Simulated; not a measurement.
# YSi2Ir2, LDA: a self-consistent calculation at fixed positions

Program: an electronic-structure code (development build), plane waves with its own PAW datasets. The cell is a crystal's, with a point defect. It was generated, and needn't be a real material.

## Input

Lengths are in Å, energies in eV and positions fractional. Keys for the starting density, mixing and convergence are left out.

```yaml
crystal:
  lattice:
    - [-0.014152, 4.089025, 0.00549]
    - [4.103485, -0.014152, 0.008032]
    - [2.035255, 2.031004, -4.780639]
  atoms:
    - { symbol: "Y", position: [0.008738, 0.002631, 0.999287] }
    - { symbol: Si, position: [0.749278, 0.24243, 0.504499] }
    - { symbol: Ir, position: [0.254241, 0.741151, 0.490834] }
    - { symbol: Si, position: [0.364975, 0.37202, 0.25069] }
    - { symbol: Ir, position: [0.630312, 0.62024, 0.766449] }
kpoints:
  mp_grid: { grid: [5, 5, 4], shift: [0.5, 0.0, 0.0] }
magnetization:
  spin_polarized: false
scf:
  occupations: { method: fermi_dirac }
  lower_state_search: "off"
hamiltonian:
  pseudopotentials: { kind: paw }
  xc: lda
basis:
  ecutwfc: 420
```

## Result

- Free energy: -28292.6841 eV per cell, -5658.5368 eV per atom (its zero depends on the PAW datasets)
- Energy extrapolated to zero smearing: -28292.6406 eV per cell
- Valence electrons: 53
- k-points at the start of the run: 51
- Spin: not polarised

Electrons near each atom are the smooth valence density's integral over a sphere (radii in Å: Y 1.40, Si 1.40, Ir 1.40). The spheres may overlap, only waves up to 11 Å⁻¹ are summed, and the values aren't ionic charges.

| Atom | Electrons |
|---|---|
| Y 1 | 8.95 |
| Si 2 | 3.84 |
| Ir 3 | 16.48 |
| Si 4 | 4.21 |
| Ir 5 | 16.56 |

Long-wave Fourier components of the smooth valence density, as its integral over the cell times exp(-iG·r), in electrons:

| h k l | d, Å | Re | Im |
|---|---|---|---|
| 0 0 1 | 4.787 | -6.70 | 10.4 |
| 0 1 0 | 3.777 | -3.98 | 17.0 |
| 0 1 1 | 3.766 | -2.46 | -16.8 |
| 1 0 0 | 3.764 | -3.17 | -3.20 |
| 1 0 1 | 3.757 | -4.78 | 3.84 |
| 1 -1 0 | 2.906 | 5.01 | 0.11 |
| 1 1 1 | 2.886 | 4.92 | -2.16 |
| 0 1 -1 | 2.524 | 9.48 | -1.57 |
| 1 0 -1 | 2.519 | 10.7 | 13.1 |
| 0 1 2 | 2.514 | 7.78 | 1.12 |
| 1 0 2 | 2.513 | 9.55 | -14.3 |
| 1 -1 1 | 2.485 | 14.0 | 7.00 |
| 1 -1 -1 | 2.483 | 12.8 | -8.79 |
| 1 1 0 | 2.477 | 12.5 | -7.49 |

This state isn't known to be the ground state.
